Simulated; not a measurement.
# RbF3V, HSE06: a self-consistent calculation at fixed positions

Program: an electronic-structure code (development build), plane waves with its own PAW datasets. The cell matches entry 4344528 of the Crystallography Open Database, at 0.995 times its volume per atom.

## Input

Lengths are in Å, energies in eV and positions fractional. Keys for the starting density, mixing and convergence are left out.

```yaml
crystal:
  lattice:
    - [4.17558, 0.0, 0.0]
    - [0.0, 4.17558, 0.0]
    - [0.0, 0.0, 4.17558]
  atoms:
    - { symbol: Rb, position: [0.0, 0.0, 0.0] }
    - { symbol: F, position: [0.5, 0.5, 0.0] }
    - { symbol: F, position: [0.0, 0.5, 0.5] }
    - { symbol: F, position: [0.5, 0.0, 0.5] }
    - { symbol: V, position: [0.5, 0.5, 0.5], spin: 2.0 }
kpoints:
  mp_grid: { grid: [4, 4, 4], shift: [0, 0, 0] }
magnetization:
  spin_polarized: true
scf:
  occupations: { method: fermi_dirac }
hamiltonian:
  pseudopotentials: { kind: paw }
  xc: hse06
basis:
  ecutwfc: 420
```

## Result

- Free energy: -8612.0730 eV per cell, -1722.4146 eV per atom (its zero depends on the PAW datasets)
- Energy extrapolated to zero smearing: -8612.0730 eV per cell
- Valence electrons: 43
- k-points at the start of the run: 10
- Spin: collinear
- Total spin moment of the cell: about 3.0 μB

Electrons near each atom are the smooth valence density's integral over a sphere (radii in Å: Rb 1.40, F 0.96, V 1.40). The spheres may overlap, only waves up to 11 Å⁻¹ are summed, and the values aren't ionic charges. The spin moments are the program's own, from other spheres that don't overlap.

| Atom | Electrons | Spin moment, μB |
|---|---|---|
| Rb 1 | 7.49 | 0.00 |
| F 2 | 6.78 | 0.03 |
| F 3 | 6.78 | 0.03 |
| F 4 | 6.78 | 0.03 |
| V 5 | 12.22 | 2.29 |

Long-wave Fourier components of the smooth valence density, as its integral over the cell times exp(-iG·r), in electrons:

| h k l | d, Å | Re | Im |
|---|---|---|---|
| 0 0 1 | 4.176 | -10.5 | 0.00 |
| 0 1 0 | 4.176 | -10.5 | 0.00 |
| 1 0 0 | 4.176 | -10.5 | 0.00 |
| 0 1 1 | 2.953 | 6.88 | 0.00 |
| 0 1 -1 | 2.953 | 6.88 | 0.00 |
| 1 0 1 | 2.953 | 6.88 | 0.00 |
| 1 0 -1 | 2.953 | 6.88 | 0.00 |
| 1 1 0 | 2.953 | 6.88 | 0.00 |
| 1 -1 0 | 2.953 | 6.88 | 0.00 |
| 1 1 1 | 2.411 | 10.2 | 0.00 |
| 1 1 -1 | 2.411 | 10.2 | 0.00 |
| 1 -1 1 | 2.411 | 10.2 | 0.00 |
| 1 -1 -1 | 2.411 | 10.2 | 0.00 |
| 0 0 2 | 2.088 | 20.8 | 0.00 |

This state isn't known to be the ground state. A hybrid can settle in a wrong state on a partly filled d or f shell, so these values are doubtful.
